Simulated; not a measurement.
# Pt2H8Cs4, r2SCAN: a self-consistent calculation at fixed positions

Program: an electronic-structure code (development build), plane waves with its own PAW datasets. The cell is a known structure type with other elements put in, at an estimated volume. It was generated, and needn't be a real material.

## Input

Lengths are in Å, energies in eV and positions fractional. Keys for the starting density, mixing and convergence are left out.

```yaml
crystal:
  lattice:
    - [5.880826, 0.0, 0.0]
    - [0.0, 5.880826, 0.0]
    - [0.0, 0.0, 8.517821]
  atoms:
    - { symbol: Pt, position: [0.0, 0.0, 0.0] }
    - { symbol: Pt, position: [0.5, 0.5, 0.5] }
    - { symbol: H, position: [0.201, 0.201, 0.0] }
    - { symbol: H, position: [0.299, 0.701, 0.5] }
    - { symbol: H, position: [0.799, 0.799, 0.0] }
    - { symbol: H, position: [0.701, 0.299, 0.5] }
    - { symbol: H, position: [0.0, 0.0, 0.195] }
    - { symbol: H, position: [0.5, 0.5, 0.695] }
    - { symbol: H, position: [0.5, 0.5, 0.305] }
    - { symbol: H, position: [0.0, 0.0, 0.805] }
    - { symbol: Cs, position: [0.0, 0.5, 0.25] }
    - { symbol: Cs, position: [0.0, 0.5, 0.75] }
    - { symbol: Cs, position: [0.5, 0.0, 0.25] }
    - { symbol: Cs, position: [0.5, 0.0, 0.75] }
kpoints:
  mp_grid: { grid: [3, 3, 2], shift: [0.5, 0.5, 0.5] }
magnetization:
  spin_polarized: false
scf:
  occupations: { method: fermi_dirac }
  lower_state_search: "off"
hamiltonian:
  pseudopotentials: { kind: paw }
  xc: r2scan
basis:
  ecutwfc: 500
```

## Result

- Free energy: -47951.3146 eV per cell, -3425.0939 eV per atom (its zero depends on the PAW datasets)
- Energy extrapolated to zero smearing: -47951.3146 eV per cell
- Valence electrons: 80
- k-points at the start of the run: 3
- Spin: not polarised

Electrons near each atom are the smooth valence density's integral over a sphere (radii in Å: Pt 1.40, H 0.66, Cs 1.40). The spheres may overlap, only waves up to 11 Å⁻¹ are summed, and the values aren't ionic charges.

| Atom | Electrons |
|---|---|
| Pt 1 | 17.35 |
| Pt 2 | 17.35 |
| H 3 | 0.71 |
| H 4 | 0.71 |
| H 5 | 0.71 |
| H 6 | 0.71 |
| H 7 | 0.72 |
| H 8 | 0.72 |
| H 9 | 0.72 |
| H 10 | 0.72 |
| Cs 11 | 6.71 |
| Cs 12 | 6.71 |
| Cs 13 | 6.71 |
| Cs 14 | 6.71 |

Long-wave Fourier components of the smooth valence density, as its integral over the cell times exp(-iG·r), in electrons:

| h k l | d, Å | Re | Im |
|---|---|---|---|
| 0 1 1 | 4.840 | 32.0 | 0.00 |
| 0 1 -1 | 4.840 | 32.0 | 0.00 |
| 1 0 1 | 4.840 | 32.0 | 0.00 |
| 1 0 -1 | 4.840 | 32.0 | 0.00 |
| 0 0 2 | 4.259 | 8.47 | 0.00 |
| 1 1 0 | 4.158 | 11.7 | 0.00 |
| 1 -1 0 | 4.158 | 11.7 | 0.00 |
| 1 1 1 | 3.737 | -3.10 | 0.00 |
| 1 1 -1 | 3.737 | -3.10 | 0.00 |
| 1 -1 1 | 3.737 | 3.10 | 0.00 |
| 1 -1 -1 | 3.737 | 3.10 | 0.00 |
| 1 1 2 | 2.975 | 31.2 | 0.00 |
| 1 1 -2 | 2.975 | 31.2 | 0.00 |
| 1 -1 2 | 2.975 | 31.2 | 0.00 |

This state isn't known to be the ground state.
